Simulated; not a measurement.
# SnS6Tl2As2, PBE: a self-consistent calculation at fixed positions

Program: an electronic-structure code (development build), plane waves with its own PAW datasets. The cell is a crystal's, with a point defect. It was generated, and needn't be a real material.

## Input

Lengths are in Å, energies in eV and positions fractional. Keys for the starting density, mixing and convergence are left out.

```yaml
crystal:
  lattice:
    - [6.71473, 0.01049, 0.000167]
    - [-3.34828, 5.864236, -0.001669]
    - [0.000179, -0.001964, 7.236843]
  atoms:
    - { symbol: Sn, position: [0.993128, 0.997095, 0.984537] }
    - { symbol: S, position: [0.361625, 0.687703, 0.369828] }
    - { symbol: Tl, position: [0.682525, 0.332133, 0.583681] }
    - { symbol: As, position: [0.330055, 0.687999, 0.906908] }
    - { symbol: As, position: [0.652405, 0.294232, 0.048794] }
    - { symbol: S, position: [0.177473, 0.345976, 0.729348] }
    - { symbol: S, position: [0.662542, 0.897932, 0.746493] }
    - { symbol: S, position: [0.130406, 0.769076, 0.793421] }
    - { symbol: Tl, position: [0.774833, 0.653337, 0.238792] }
    - { symbol: S, position: [0.32006, 0.124621, 0.217112] }
    - { symbol: S, position: [0.865067, 0.187237, 0.213037] }
kpoints:
  mp_grid: { grid: [3, 3, 3], shift: [0.5, 0.0, 0.5] }
magnetization:
  spin_polarized: false
scf:
  occupations: { method: fermi_dirac }
  lower_state_search: "off"
hamiltonian:
  pseudopotentials: { kind: paw }
  xc: pbe
basis:
  ecutwfc: 420
```

## Result

- Free energy: -44034.3981 eV per cell, -4003.1271 eV per atom (its zero depends on the PAW datasets)
- Energy extrapolated to zero smearing: -44034.2976 eV per cell
- Valence electrons: 106
- k-points at the start of the run: 14
- Spin: not polarised

Electrons near each atom are the smooth valence density's integral over a sphere (radii in Å: Sn 1.40, S 1.32, Tl 1.40, As 1.40). The spheres may overlap, only waves up to 11 Å⁻¹ are summed, and the values aren't ionic charges.

| Atom | Electrons |
|---|---|
| Sn 1 | 12.29 |
| S 2 | 4.89 |
| Tl 3 | 11.11 |
| As 4 | 14.63 |
| As 5 | 14.14 |
| S 6 | 5.15 |
| S 7 | 5.24 |
| S 8 | 5.82 |
| Tl 9 | 11.33 |
| S 10 | 5.25 |
| S 11 | 5.31 |

Long-wave Fourier components of the smooth valence density, as the integral over the cell of the density times exp(-iG·r), in electrons:

| h k l | d, Å | Re | Im |
|---|---|---|---|
| 0 0 1 | 7.237 | 27.1 | 0.36 |
| 0 1 0 | 5.870 | -3.17 | -0.47 |
| 1 0 0 | 5.836 | -4.11 | 11.7 |
| 1 -1 0 | 5.821 | -6.46 | -6.09 |
| 0 1 -1 | 4.560 | 14.3 | 2.71 |
| 0 1 1 | 4.557 | 4.95 | 4.18 |
| 1 0 -1 | 4.543 | -8.79 | -3.94 |
| 1 0 1 | 4.543 | 19.1 | -4.08 |
| 1 -1 1 | 4.536 | -10.6 | -7.52 |
| 1 -1 -1 | 4.535 | 15.3 | 10.2 |
| 0 0 2 | 3.618 | 2.51 | -1.41 |
| 1 1 0 | 3.385 | 29.7 | -0.71 |
| 1 -2 0 | 3.376 | 28.1 | -0.97 |
| 2 -1 0 | 3.357 | 37.6 | 3.53 |

This state isn't known to be the ground state.
